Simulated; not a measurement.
# GdGa2, r2SCAN: a self-consistent calculation at fixed positions

Program: an electronic-structure code (development build), plane waves with its own PAW datasets. The cell matches entry 1522685 of the Crystallography Open Database, at 1.045 times its volume per atom.

## Input

Lengths are in Å, energies in eV and positions fractional. Keys for the starting density, mixing and convergence are left out.

```yaml
crystal:
  lattice:
    - [4.285801, 0.0, 0.0]
    - [-2.142901, 3.711618, 0.0]
    - [0.0, 0.0, 4.198522]
  atoms:
    - { symbol: Gd, position: [0.0, 0.0, 0.0] }
    - { symbol: Ga, position: [0.3333, 0.6667, 0.5] }
    - { symbol: Ga, position: [0.6666, 0.3333, 0.5] }
kpoints:
  mp_grid: { grid: [5, 5, 4], shift: [0.0, 0.0, 0.0] }
magnetization:
  spin_polarized: false
scf:
  occupations: { method: fermi_dirac }
  lower_state_search: standard
hamiltonian:
  pseudopotentials: { kind: paw }
  xc: r2scan
basis:
  ecutwfc: 500
```

## Result

- Free energy: -16920.9249 eV per cell, -5640.3083 eV per atom (its zero depends on the PAW datasets)
- Energy extrapolated to zero smearing: -16920.8465 eV per cell
- Valence electrons: 44
- k-points at the start of the run: 51 (the crystal's symmetry wasn't imposed)
- Spin: not polarised

Electrons near each atom are the smooth valence density's integral over a sphere (radii in Å: Gd 1.40, Ga 1.40). The spheres may overlap, only waves up to 11 Å⁻¹ are summed, and the values aren't ionic charges.

| Atom | Electrons |
|---|---|
| Gd 1 | 15.80 |
| Ga 2 | 12.30 |
| Ga 3 | 12.30 |

Long-wave Fourier components of the smooth valence density, as its integral over the cell times exp(-iG·r), in electrons:

| h k l | d, Å | Re | Im |
|---|---|---|---|
| 0 0 1 | 4.199 | -8.00 | 0.00 |
| 0 1 0 | 3.712 | 2.12 | 0.00 |
| 1 -1 0 | 3.712 | 2.12 | 0.00 |
| 1 0 0 | 3.712 | 2.12 | 0.00 |
| 0 1 1 | 2.781 | 18.5 | 0.00 |
| 0 1 -1 | 2.781 | 18.5 | 0.00 |
| 1 -1 1 | 2.781 | 18.5 | 0.00 |
| 1 -1 -1 | 2.781 | 18.5 | 0.00 |
| 1 0 1 | 2.781 | 18.5 | 0.00 |
| 1 0 -1 | 2.781 | 18.5 | 0.00 |
| 1 -2 0 | 2.143 | 21.9 | 0.00 |
| 1 1 0 | 2.143 | 21.9 | 0.00 |
| 2 -1 0 | 2.143 | 21.9 | 0.01 |
| 0 0 2 | 2.099 | 21.5 | 0.00 |

This state isn't known to be the ground state.
